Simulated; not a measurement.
# Ag2Al2S4, revPBE: a self-consistent calculation at fixed positions

Program: an electronic-structure code (development build), plane waves with its own PAW datasets. The cell is strained, with displaced atoms. It was generated, and needn't be a real material.

## Input

Lengths are in Å, energies in eV and positions fractional. Keys for the starting density, mixing and convergence are left out.

```yaml
crystal:
  lattice:
    - [0.016997, 5.527766, 7.0e-05]
    - [5.530126, 0.016997, 0.075411]
    - [2.705632, 2.772319, -4.881936]
  atoms:
    - { symbol: Ag, position: [0.99608, 0.018485, 0.992851] }
    - { symbol: Ag, position: [0.743712, 0.263922, 0.50175] }
    - { symbol: Al, position: [0.497496, 0.483805, 0.000844] }
    - { symbol: Al, position: [0.244546, 0.752406, 0.492041] }
    - { symbol: S, position: [0.379548, 0.408082, 0.755897] }
    - { symbol: S, position: [0.558383, 0.12903, 0.259255] }
    - { symbol: S, position: [0.897476, 0.820348, 0.724784] }
    - { symbol: S, position: [0.191917, 0.612756, 0.252768] }
kpoints:
  mp_grid: { grid: [4, 4, 4], shift: [0.5, 0.0, 0.0] }
magnetization:
  spin_polarized: false
scf:
  occupations: { method: gaussian, width: 0.0684 }
  lower_state_search: "off"
hamiltonian:
  pseudopotentials: { kind: paw }
  xc: revpbe
basis:
  ecutwfc: 420
```

## Result

- Free energy: -19893.8884 eV per cell, -2486.7360 eV per atom (its zero depends on the PAW datasets)
- Energy extrapolated to zero smearing: -19893.8884 eV per cell
- Valence electrons: 68
- k-points at the start of the run: 32
- Spin: not polarised

Electrons near each atom are the smooth valence density's integral over a sphere (radii in Å: Ag 1.40, Al 1.40, S 1.32). The spheres may overlap, only waves up to 11 Å⁻¹ are summed, and the values aren't ionic charges.

| Atom | Electrons |
|---|---|
| Ag 1 | 18.09 |
| Ag 2 | 18.18 |
| Al 3 | 3.09 |
| Al 4 | 3.21 |
| S 5 | 5.73 |
| S 6 | 5.70 |
| S 7 | 5.67 |
| S 8 | 5.71 |

Long-wave Fourier components of the smooth valence density, as the integral over the cell of the density times exp(-iG·r), in electrons:

| h k l | d, Å | Re | Im |
|---|---|---|---|
| 0 0 1 | 4.918 | -0.89 | 0.76 |
| 0 1 0 | 4.877 | 10.9 | -15.2 |
| 1 0 1 | 4.819 | 12.1 | -11.1 |
| 1 0 0 | 4.819 | 11.7 | 11.9 |
| 0 1 1 | 4.764 | 13.6 | 11.0 |
| 1 1 1 | 3.921 | -0.05 | -0.17 |
| 1 -1 0 | 3.897 | 0.29 | -0.89 |
| 1 1 0 | 3.095 | 26.9 | 9.12 |
| 1 -1 1 | 3.084 | 27.4 | 14.4 |
| 1 1 2 | 3.037 | 26.7 | -10.9 |
| 1 -1 -1 | 3.026 | 25.2 | -6.62 |
| 0 1 -1 | 2.855 | 13.3 | 10.3 |
| 1 0 2 | 2.820 | 13.4 | 13.8 |
| 1 0 -1 | 2.820 | 13.3 | -13.9 |

This state isn't known to be the ground state.
